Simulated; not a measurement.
# Zr2Tl4, PBE with spin-orbit coupling: a self-consistent calculation at fixed positions

Program: an electronic-structure code (development build), plane waves with its own PAW datasets. The cell is a known structure type with other elements put in, then strained and with its atoms displaced. It was generated, and needn't be a real material.

## Input

Lengths are in Å, energies in eV and positions fractional. Keys for the starting density, mixing and convergence are left out.

```yaml
crystal:
  lattice:
    - [-0.071335, 2.803741, 4.983206]
    - [0.046827, -2.804627, 4.983724]
    - [4.960739, 2.70007, -0.012898]
  atoms:
    - { symbol: Zr, position: [0.023989, 0.962006, 0.075702] }
    - { symbol: Zr, position: [0.283539, 0.245145, 0.478835] }
    - { symbol: Tl, position: [0.703095, 0.277655, 0.643631] }
    - { symbol: Tl, position: [0.25357, 0.77721, 0.458617] }
    - { symbol: Tl, position: [0.643772, 0.920343, 0.837785] }
    - { symbol: Tl, position: [0.870312, 0.540905, 0.181439] }
kpoints:
  mp_grid: { grid: [4, 4, 4], shift: [0.5, 0.5, 0.5] }
magnetization:
  noncollinear: true
  spin_orbit: true
scf:
  occupations: { method: fermi_dirac }
hamiltonian:
  pseudopotentials: { kind: paw_fr }
  xc: pbe
basis:
  ecutwfc: 420
```

## Result

- Free energy: -54286.6489 eV per cell, -9047.7748 eV per atom (its zero depends on the PAW datasets)
- Energy extrapolated to zero smearing: -54286.5521 eV per cell
- Valence electrons: 76
- k-points at the start of the run: 32
- Spin: spinor wavefunctions, with every site's spin moment under 0.01 μB

Electrons near each atom are the smooth valence density's integral over a sphere (radii in Å: Zr 1.40, Tl 1.40). The spheres may overlap, only waves up to 11 Å⁻¹ are summed, and the values aren't ionic charges.

| Atom | Electrons |
|---|---|
| Zr 1 | 10.01 |
| Zr 2 | 9.99 |
| Tl 3 | 11.62 |
| Tl 4 | 11.64 |
| Tl 5 | 11.48 |
| Tl 6 | 11.45 |

Long-wave Fourier components of the smooth valence density, as its integral over the cell times exp(-iG·r), in electrons:

| h k l | d, Å | Re | Im |
|---|---|---|---|
| 0 0 1 | 5.016 | -7.46 | -0.60 |
| 1 1 0 | 4.983 | 2.20 | 0.29 |
| 1 0 0 | 4.460 | 4.17 | 4.57 |
| 0 1 0 | 4.453 | 7.55 | 0.57 |
| 0 1 -1 | 4.335 | -0.87 | 0.21 |
| 1 0 1 | 4.326 | -0.64 | 0.73 |
| 1 1 -1 | 3.544 | 0.84 | -1.80 |
| 1 1 1 | 3.527 | -13.8 | 1.95 |
| 1 0 -1 | 2.811 | 14.5 | 22.7 |
| 0 1 1 | 2.804 | 9.70 | 13.3 |
| 1 -1 1 | 2.802 | -2.37 | -0.86 |
| 2 1 0 | 2.767 | 3.79 | -8.16 |
| 1 2 0 | 2.761 | 7.36 | 7.65 |
| 1 2 -1 | 2.737 | -9.06 | 8.92 |

This state isn't known to be the ground state.
